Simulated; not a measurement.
# S6Al4, a composed functional: a self-consistent calculation at fixed positions

Program: an electronic-structure code (development build), plane waves with its own PAW datasets. The cell is a known structure type with other elements put in, at an estimated volume. It was generated, and needn't be a real material.

## Input

Lengths are in Å, energies in eV and positions fractional. Keys for the starting density, mixing and convergence are left out.

```yaml
crystal:
  lattice:
    - [0.0, 6.456505, 0.0]
    - [5.602673, -3.228253, 0.0]
    - [3.627366, 0.0, -6.013165]
  atoms:
    - { symbol: S, position: [0.75, 0.3334, 0.0] }
    - { symbol: S, position: [0.5834, 0.3334, 0.5] }
    - { symbol: S, position: [0.0833, 0.0, 0.0] }
    - { symbol: S, position: [0.9167, 0.0, 0.5] }
    - { symbol: S, position: [0.4166, 0.6666, 0.0] }
    - { symbol: S, position: [0.25, 0.6666, 0.5] }
    - { symbol: Al, position: [0.4583, 0.0832, 0.875] }
    - { symbol: Al, position: [0.6249, 0.0832, 0.375] }
    - { symbol: Al, position: [0.125, 0.4166, 0.875] }
    - { symbol: Al, position: [0.2916, 0.4166, 0.375] }
kpoints:
  mp_grid: { grid: [4, 4, 3], shift: [0.0, 0.5, 0.0] }
magnetization:
  spin_polarized: false
scf:
  occupations: { method: fermi_dirac, width: 0.1166 }
  lower_state_search: "off"
hamiltonian:
  pseudopotentials: { kind: paw }
  xc: { exchange: b88, correlation: pbe }
basis:
  ecutwfc: 420
```

## Result

- Free energy: -7603.1127 eV per cell, -760.3113 eV per atom (its zero depends on the PAW datasets)
- Energy extrapolated to zero smearing: -7603.1127 eV per cell
- Valence electrons: 48
- k-points at the start of the run: 16
- Spin: not polarised

Electrons near each atom are the smooth valence density's integral over a sphere (radii in Å: S 1.32, Al 1.40). The spheres may overlap, only waves up to 11 Å⁻¹ are summed, and the values aren't ionic charges.

| Atom | Electrons |
|---|---|
| S 1 | 5.52 |
| S 2 | 5.52 |
| S 3 | 5.37 |
| S 4 | 5.37 |
| S 5 | 5.52 |
| S 6 | 5.52 |
| Al 7 | 2.43 |
| Al 8 | 2.43 |
| Al 9 | 2.42 |
| Al 10 | 2.42 |

Long-wave Fourier components of the smooth valence density, as the integral over the cell of the density times exp(-iG·r), in electrons:

| h k l | d, Å | Re | Im |
|---|---|---|---|
| 1 0 0 | 5.357 | -1.71 | -2.02 |
| 1 -1 0 | 5.357 | -1.71 | 2.02 |
| 0 1 0 | 4.797 | 0.30 | -2.88 |
| 1 -1 -1 | 4.735 | -1.37 | -0.20 |
| 1 0 1 | 4.735 | 1.37 | -0.20 |
| 1 0 -1 | 3.526 | -0.05 | -0.74 |
| 1 -1 1 | 3.526 | 0.05 | -0.74 |
| 0 1 2 | 3.483 | 1.44 | -0.01 |
| 1 -2 -1 | 3.233 | 0.02 | -10.3 |
| 1 1 1 | 3.233 | -0.02 | -10.3 |
| 2 -1 0 | 3.228 | 10.3 | 0.00 |
| 1 0 2 | 3.020 | 0.34 | -0.46 |
| 1 -1 -2 | 3.020 | 0.34 | 0.46 |
| 0 0 2 | 3.007 | 16.2 | 1.89 |

This state isn't known to be the ground state.
